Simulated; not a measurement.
# Cu3Br3ZrGaNi2, r2SCAN: a self-consistent calculation at fixed positions

Program: an electronic-structure code (development build), plane waves with its own PAW datasets. The cell is a stack of two films. It was generated, and needn't be a real material.

## Input

Lengths are in Å, energies in eV and positions fractional. Keys for the starting density, mixing and convergence are left out.

```yaml
crystal:
  lattice:
    - [4.288353, -0.023986, 0.047015]
    - [2.164949, -3.622747, -0.006846]
    - [0.151609, 0.113023, 13.414912]
  atoms:
    - { symbol: Cu, position: [0.958498, 0.680791, 0.088672] }
    - { symbol: Cu, position: [0.290198, 0.043291, 0.310486] }
    - { symbol: Cu, position: [0.637745, 0.356716, 0.540355] }
    - { symbol: Br, position: [0.272625, 0.059339, 0.142111] }
    - { symbol: Br, position: [0.621814, 0.373524, 0.365997] }
    - { symbol: Br, position: [0.961822, 0.697239, 0.593774] }
    - { symbol: Zr, position: [0.911415, 0.157983, 0.934149] }
    - { symbol: Ga, position: [0.237589, 0.500412, 0.797817] }
    - { symbol: Ni, position: [0.562984, 0.84339, 0.86277] }
    - { symbol: Ni, position: [0.907527, 0.17118, 0.730448] }
kpoints:
  mp_grid: { grid: [5, 5, 2], shift: [0.5, 0.0, 0.0] }
magnetization:
  spin_polarized: false
scf:
  occupations: { method: fermi_dirac }
  lower_state_search: "off"
hamiltonian:
  pseudopotentials: { kind: paw }
  xc: r2scan
basis:
  ecutwfc: 500
```

## Result

- Free energy: -47948.5142 eV per cell, -4794.8514 eV per atom (its zero depends on the PAW datasets)
- Energy extrapolated to zero smearing: -47948.4434 eV per cell
- Valence electrons: 139
- k-points at the start of the run: 26
- Spin: not polarised

Electrons near each atom are the smooth valence density's integral over a sphere (radii in Å: Cu 1.40, Br 1.40, Zr 1.40, Ga 1.40, Ni 1.38). The spheres may overlap, only waves up to 11 Å⁻¹ are summed, and the values aren't ionic charges.

| Atom | Electrons |
|---|---|
| Cu 1 | 18.42 |
| Cu 2 | 18.47 |
| Cu 3 | 18.46 |
| Br 4 | 6.28 |
| Br 5 | 6.25 |
| Br 6 | 6.18 |
| Zr 7 | 9.95 |
| Ga 8 | 12.14 |
| Ni 9 | 17.73 |
| Ni 10 | 17.45 |

Long-wave Fourier components of the smooth valence density, as its integral over the cell times exp(-iG·r), in electrons:

| h k l | d, Å | Re | Im |
|---|---|---|---|
| 0 0 1 | 13.411 | 8.67 | 18.8 |
| 0 0 2 | 6.705 | -11.1 | 9.25 |
| 0 0 3 | 4.470 | -11.6 | -3.40 |
| 1 1 0 | 3.705 | 4.05 | -9.30 |
| 1 0 0 | 3.668 | 7.02 | 8.29 |
| 0 1 0 | 3.610 | 7.51 | -9.24 |
| 1 1 1 | 3.581 | -32.4 | 25.1 |
| 1 0 1 | 3.563 | -2.82 | -1.56 |
| 1 1 -1 | 3.562 | -21.1 | -13.6 |
| 1 0 -1 | 3.513 | 38.4 | -6.38 |
| 0 1 -1 | 3.501 | 0.41 | 36.6 |
| 0 1 1 | 3.471 | 15.5 | 18.6 |
| 0 0 4 | 3.353 | -7.31 | -42.0 |
| 1 1 2 | 3.258 | 29.9 | 6.78 |

This state isn't known to be the ground state.
